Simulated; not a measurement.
# Au4Sn6Rb, a composed functional: a self-consistent calculation at fixed positions

Program: an electronic-structure code (development build), plane waves with its own PAW datasets. The cell is a known structure type with other elements put in, then strained and with its atoms displaced. It was generated, and needn't be a real material.

## Input

Lengths are in Å, energies in eV and positions fractional. Keys for the starting density, mixing and convergence are left out.

```yaml
crystal:
  lattice:
    - [8.004499, 0.000766, -0.042209]
    - [-4.001586, 6.968243, -0.005147]
    - [-0.023436, -0.016831, 4.406179]
  atoms:
    - { symbol: Au, position: [0.329305, 0.671849, 0.070658] }
    - { symbol: Au, position: [0.805457, 0.201631, 0.481344] }
    - { symbol: Au, position: [0.396077, 0.219922, 0.457493] }
    - { symbol: Au, position: [0.81659, 0.587254, 0.460436] }
    - { symbol: Sn, position: [0.227795, 0.832653, 0.569617] }
    - { symbol: Sn, position: [0.618392, 0.844728, 0.506389] }
    - { symbol: Sn, position: [0.190762, 0.409838, 0.580603] }
    - { symbol: Sn, position: [0.513321, 0.478628, 0.948682] }
    - { symbol: Sn, position: [0.917363, 0.460261, 0.022098] }
    - { symbol: Sn, position: [0.495895, 0.039732, 0.026085] }
    - { symbol: Rb, position: [0.023925, 0.024001, 0.012624] }
kpoints:
  mp_grid: { grid: [3, 3, 4], shift: [0.5, 0.0, 0.0] }
magnetization:
  spin_polarized: false
scf:
  occupations: { method: fermi_dirac }
  lower_state_search: "off"
hamiltonian:
  pseudopotentials: { kind: paw }
  xc: { exchange: r2scan, correlation: pbesol }
basis:
  ecutwfc: 500
```

## Result

- Free energy: -92279.5685 eV per cell, -8389.0517 eV per atom (its zero depends on the PAW datasets)
- Energy extrapolated to zero smearing: -92279.4951 eV per cell
- Valence electrons: 169
- k-points at the start of the run: 19
- Spin: not polarised

Electrons near each atom are the smooth valence density's integral over a sphere (radii in Å: Au 1.40, Sn 1.40, Rb 1.40). The spheres may overlap, only waves up to 11 Å⁻¹ are summed, and the values aren't ionic charges.

| Atom | Electrons |
|---|---|
| Au 1 | 18.17 |
| Au 2 | 18.07 |
| Au 3 | 17.99 |
| Au 4 | 17.94 |
| Sn 5 | 12.35 |
| Sn 6 | 12.37 |
| Sn 7 | 12.36 |
| Sn 8 | 12.30 |
| Sn 9 | 12.35 |
| Sn 10 | 12.41 |
| Rb 11 | 7.54 |

Long-wave Fourier components of the smooth valence density, as its integral over the cell times exp(-iG·r), in electrons:

| h k l | d, Å | Re | Im |
|---|---|---|---|
| 0 1 0 | 6.968 | -16.6 | -3.79 |
| 1 0 0 | 6.941 | -18.4 | -3.29 |
| 1 -1 0 | 6.941 | -23.0 | -0.23 |
| 0 0 1 | 4.406 | -23.0 | -6.22 |
| 1 1 0 | 4.018 | -4.07 | -5.31 |
| 1 -2 0 | 4.018 | -2.38 | 8.50 |
| 2 -1 0 | 4.002 | -3.68 | -3.86 |
| 1 0 -1 | 3.742 | -13.5 | -16.3 |
| 0 1 -1 | 3.737 | -7.70 | 13.3 |
| 1 -1 -1 | 3.729 | -0.71 | 2.26 |
| 0 1 1 | 3.711 | -7.40 | 11.6 |
| 1 -1 1 | 3.711 | -7.29 | 13.2 |
| 1 0 1 | 3.698 | -2.29 | -10.8 |
| 0 2 0 | 3.484 | 0.98 | -9.63 |

This state isn't known to be the ground state.
